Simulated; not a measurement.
# Se2Cr2, a composed functional: a self-consistent calculation at fixed positions

Program: an electronic-structure code (development build), plane waves with its own PAW datasets. The cell is a known structure type with other elements put in, at an estimated volume. It was generated, and needn't be a real material.

## Input

Lengths are in Å, energies in eV and positions fractional. Keys for the starting density, mixing and convergence are left out.

```yaml
crystal:
  lattice:
    - [1.843338, 3.192753, 0.0]
    - [-1.843338, 3.192753, 0.0]
    - [0.0, 0.0, 5.295778]
  atoms:
    - { symbol: Se, position: [0.3333, 0.3334, 0.25], spin: 0.0 }
    - { symbol: Se, position: [0.6666, 0.6667, 0.75], spin: 0.0 }
    - { symbol: Cr, position: [0.0, 0.0, 0.0], spin: 3.0 }
    - { symbol: Cr, position: [0.0, 0.0, 0.5], spin: -3.0 }
kpoints:
  mp_grid: { grid: [3, 3, 2], shift: [0, 0, 0] }
magnetization:
  spin_polarized: true
scf:
  occupations: { method: fermi_dirac }
hamiltonian:
  pseudopotentials: { kind: paw }
  xc:
    exchange: pbe
    correlation: pbe
    exx: { coeff: 0.155, omega: 0.279 }
basis:
  ecutwfc: 420
```

## Result

The hybrid ran on the mesh above. Its free energy and density were then corrected to a 6×6×4 mesh, by adding the change that a PBE run showed between the two meshes.

- Free energy: -17695.1405 eV per cell, -4423.7851 eV per atom (its zero depends on the PAW datasets)
- Valence electrons: 60
- k-points at the start of the run: 8
- Spin: collinear
- Total spin moment of the cell: about 0.5 μB

Electrons near each atom are the smooth valence density's integral over a sphere (radii in Å: Se 1.40, Cr 1.40). The spheres may overlap, only waves up to 11 Å⁻¹ are summed, and the values aren't ionic charges. The spin moments are the program's own, from other spheres that don't overlap.

| Atom | Electrons | Spin moment, μB |
|---|---|---|
| Se 1 | 15.39 | 0.00 |
| Se 2 | 15.39 | 0.00 |
| Cr 3 | 13.60 | 3.43 |
| Cr 4 | 13.54 | -2.05 |

Long-wave Fourier components of the smooth valence density, as its integral over the cell times exp(-iG·r), in electrons:

| h k l | d, Å | Re | Im |
|---|---|---|---|
| 0 0 1 | 5.296 | 0.02 | 0.00 |
| 0 1 0 | 3.193 | 8.26 | 0.00 |
| 1 0 0 | 3.193 | 8.26 | 0.00 |
| 1 1 0 | 3.193 | 8.26 | 0.00 |
| 0 1 1 | 2.734 | -17.6 | 0.01 |
| 0 1 -1 | 2.734 | 17.8 | -0.01 |
| 1 0 1 | 2.734 | -17.6 | -0.01 |
| 1 0 -1 | 2.734 | 17.8 | 0.01 |
| 1 1 1 | 2.734 | 17.8 | 0.00 |
| 1 1 -1 | 2.734 | -17.6 | 0.00 |
| 0 0 2 | 2.648 | -2.75 | 0.00 |
| 0 1 2 | 2.038 | 21.5 | 0.00 |
| 0 1 -2 | 2.038 | 21.5 | 0.00 |
| 1 0 2 | 2.038 | 21.5 | 0.00 |

This state isn't known to be the ground state.
